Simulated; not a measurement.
# YSe, PBE with spin-orbit coupling: a self-consistent calculation at fixed positions

Program: an electronic-structure code (development build), plane waves with its own PAW datasets. The cell is a known structure type with other elements put in, at an estimated volume, with no exact symmetry. It was generated, and needn't be a real material.

## Input

Lengths are in Å, energies in eV and positions fractional. Keys for the starting density, mixing and convergence are left out.

```yaml
crystal:
  lattice:
    - [0.01175206, 2.88482221, 2.85179755]
    - [2.89395279, -0.01057816, 2.87412777]
    - [2.88233206, 2.89553169, 0.00104258]
  atoms:
    - { symbol: "Y", position: [0.45096, 0.558297, 0.466872] }
    - { symbol: Se, position: [0.97663, 0.999743, 0.020885] }
kpoints:
  mp_grid: { grid: [5, 5, 5], shift: [0.0, 0.0, 0.5] }
magnetization:
  noncollinear: true
  spin_orbit: true
scf:
  occupations: { method: fermi_dirac }
hamiltonian:
  pseudopotentials: { kind: paw_fr }
  xc: pbe
basis:
  ecutwfc: 420
```

## Result

- Free energy: -9322.0223 eV per cell, -4661.0112 eV per atom (its zero depends on the PAW datasets)
- Energy extrapolated to zero smearing: -9322.0043 eV per cell
- Valence electrons: 27
- k-points at the start of the run: 63
- Spin: spinor wavefunctions, with every site's spin moment under 0.01 μB

Electrons near each atom are the smooth valence density's integral over a sphere (radii in Å: Y 1.40, Se 1.40). The spheres may overlap, only waves up to 11 Å⁻¹ are summed, and the values aren't ionic charges.

| Atom | Electrons |
|---|---|
| Y 1 | 8.95 |
| Se 2 | 15.24 |

Long-wave Fourier components of the smooth valence density, as its integral over the cell times exp(-iG·r), in electrons:

| h k l | d, Å | Re | Im |
|---|---|---|---|
| 0 1 0 | 3.343 | 6.17 | 2.16 |
| 1 1 1 | 3.326 | 5.85 | -0.69 |
| 0 0 1 | 3.325 | 5.79 | -2.77 |
| 1 0 0 | 3.308 | 5.93 | -0.08 |
| 1 0 1 | 2.895 | 15.0 | 2.66 |
| 0 1 1 | 2.882 | 15.5 | -2.16 |
| 1 1 0 | 2.862 | 15.4 | 1.27 |
| 0 1 -1 | 2.043 | 10.4 | -0.54 |
| 1 1 2 | 2.043 | 10.7 | 0.12 |
| 1 -1 0 | 2.043 | 10.2 | 2.98 |
| 1 2 1 | 2.039 | 10.8 | -0.48 |
| 2 1 1 | 2.028 | 10.4 | 2.56 |
| 1 0 -1 | 2.023 | 10.5 | 2.46 |
| 1 -1 1 | 1.748 | 5.35 | -1.51 |

This state isn't known to be the ground state.
